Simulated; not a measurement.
# Rh6CaAs3Sb, a composed functional: a self-consistent calculation at fixed positions

Program: an electronic-structure code (development build), plane waves with its own PAW datasets. The cell is a crystal's, with a point defect. It was generated, and needn't be a real material.

## Input

Lengths are in Å, energies in eV and positions fractional. Keys for the starting density, mixing and convergence are left out.

```yaml
crystal:
  lattice:
    - [7.151038, -0.037803, -0.037269]
    - [-3.608257, 6.246585, -0.13264]
    - [-0.019434, -0.091086, 3.841442]
  atoms:
    - { symbol: Rh, position: [0.544022, 0.468509, 0.000512] }
    - { symbol: Rh, position: [0.946512, 0.469866, 0.995298] }
    - { symbol: Rh, position: [0.550347, 0.086925, 0.008611] }
    - { symbol: Ca, position: [0.002335, 0.004789, 0.015861] }
    - { symbol: As, position: [0.803944, 0.174339, 0.488858] }
    - { symbol: As, position: [0.384514, 0.202284, 0.489005] }
    - { symbol: Sb, position: [0.813727, 0.611262, 0.504656] }
    - { symbol: As, position: [0.319841, 0.664401, 0.994742] }
    - { symbol: Rh, position: [0.194217, 0.794712, 0.466526] }
    - { symbol: Rh, position: [0.590411, 0.795049, 0.506544] }
    - { symbol: Rh, position: [0.206974, 0.396345, 0.472334] }
kpoints:
  mp_grid: { grid: [3, 3, 5], shift: [0.0, 0.0, 0.5] }
magnetization:
  spin_polarized: false
scf:
  occupations: { method: fermi_dirac, width: 0.021 }
  lower_state_search: "off"
hamiltonian:
  pseudopotentials: { kind: paw }
  xc: { exchange: r2scan, correlation: pbesol }
basis:
  ecutwfc: 500
```

## Result

- Free energy: -61489.4818 eV per cell, -5589.9529 eV per atom (its zero depends on the PAW datasets)
- Energy extrapolated to zero smearing: -61489.4791 eV per cell
- Valence electrons: 172
- k-points at the start of the run: 23
- Spin: not polarised

Electrons near each atom are the smooth valence density's integral over a sphere (radii in Å: Rh 1.40, Ca 1.40, As 1.40, Sb 1.40). The spheres may overlap, only waves up to 11 Å⁻¹ are summed, and the values aren't ionic charges.

| Atom | Electrons |
|---|---|
| Rh 1 | 16.59 |
| Rh 2 | 16.67 |
| Rh 3 | 16.45 |
| Ca 4 | 8.55 |
| As 5 | 14.54 |
| As 6 | 14.55 |
| Sb 7 | 13.72 |
| As 8 | 14.74 |
| Rh 9 | 16.67 |
| Rh 10 | 16.57 |
| Rh 11 | 16.59 |

Long-wave Fourier components of the smooth valence density, as its integral over the cell times exp(-iG·r), in electrons:

| h k l | d, Å | Re | Im |
|---|---|---|---|
| 1 -1 0 | 6.229 | -17.5 | 3.48 |
| 0 1 0 | 6.222 | -18.6 | 1.06 |
| 1 0 0 | 6.171 | -16.0 | -3.42 |
| 0 0 1 | 3.838 | -14.9 | -6.32 |
| 1 -2 0 | 3.605 | -4.75 | 4.50 |
| 2 -1 0 | 3.575 | -7.79 | -0.29 |
| 1 1 0 | 3.571 | -3.17 | 5.89 |
| 0 1 -1 | 3.339 | -8.96 | -1.85 |
| 1 0 -1 | 3.308 | -2.17 | 5.72 |
| 1 -1 1 | 3.289 | -11.0 | -3.58 |
| 1 -1 -1 | 3.246 | -10.3 | -5.64 |
| 1 0 1 | 3.212 | -10.2 | 3.25 |
| 0 1 1 | 3.199 | -11.7 | -4.29 |
| 2 -2 0 | 3.115 | -0.04 | -9.06 |

This state isn't known to be the ground state.
